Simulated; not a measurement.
# Tm2Cl4, PBE: a self-consistent calculation at fixed positions

Program: an electronic-structure code (development build), plane waves with its own PAW datasets. The cell is a known structure type with other elements put in, at an estimated volume. It was generated, and needn't be a real material.

## Input

Lengths are in Å, energies in eV and positions fractional. Keys for the starting density, mixing and convergence are left out.

```yaml
crystal:
  lattice:
    - [3.25750337, 3.25750337, 0.0]
    - [-3.25750337, 3.25750337, 0.0]
    - [0.0, 0.0, 6.51500675]
  atoms:
    - { symbol: Tm, position: [0.0, 0.0, 0.0], spin: 1.0 }
    - { symbol: Tm, position: [0.5, 0.5, 0.5], spin: 1.0 }
    - { symbol: Cl, position: [0.5, 0.0, 0.25] }
    - { symbol: Cl, position: [0.0, 0.5, 0.75] }
    - { symbol: Cl, position: [0.5, 0.0, 0.75] }
    - { symbol: Cl, position: [0.0, 0.5, 0.25] }
kpoints:
  mp_grid: { grid: [4, 4, 3], shift: [0.5, 0.5, 0.0] }
magnetization:
  spin_polarized: true
scf:
  occupations: { method: gaussian, width: 0.0686 }
hamiltonian:
  pseudopotentials: { kind: paw }
  xc: pbe
basis:
  ecutwfc: 420
```

## Result

- Free energy: -30154.1209 eV per cell, -5025.6868 eV per atom (its zero depends on the PAW datasets)
- Energy extrapolated to zero smearing: -30154.1199 eV per cell
- Valence electrons: 74
- k-points at the start of the run: 6
- Spin: collinear
- Total spin moment of the cell: about 2.0 μB

Electrons near each atom are the smooth valence density's integral over a sphere (radii in Å: Tm 1.40, Cl 1.28). The spheres may overlap, only waves up to 11 Å⁻¹ are summed, and the values aren't ionic charges. The spin moments are the program's own, from other spheres that don't overlap.

| Atom | Electrons | Spin moment, μB |
|---|---|---|
| Tm 1 | 20.82 | 1.02 |
| Tm 2 | 20.82 | 1.02 |
| Cl 3 | 6.31 | 0.00 |
| Cl 4 | 6.31 | 0.00 |
| Cl 5 | 6.31 | 0.00 |
| Cl 6 | 6.31 | 0.00 |

Long-wave Fourier components of the smooth valence density, as the integral over the cell of the density times exp(-iG·r), in electrons:

| h k l | d, Å | Re | Im |
|---|---|---|---|
| 0 1 1 | 3.761 | 35.4 | 0.00 |
| 0 1 -1 | 3.761 | 35.4 | 0.00 |
| 1 0 1 | 3.761 | 35.4 | 0.00 |
| 1 0 -1 | 3.761 | 35.4 | 0.00 |
| 0 0 2 | 3.257 | 17.4 | 0.00 |
| 1 1 0 | 3.257 | 17.4 | 0.00 |
| 1 -1 0 | 3.257 | 17.4 | 0.00 |
| 1 1 2 | 2.303 | 35.3 | 0.00 |
| 1 1 -2 | 2.303 | 35.3 | 0.00 |
| 1 -1 2 | 2.303 | 35.3 | 0.00 |
| 1 -1 -2 | 2.303 | 35.3 | 0.00 |
| 0 2 0 | 2.303 | 35.3 | 0.00 |
| 2 0 0 | 2.303 | 35.3 | 0.00 |
| 0 1 3 | 1.964 | 23.1 | 0.00 |

This state isn't known to be the ground state. An open f shell has many self-consistent states, and a run often ends in a higher one.
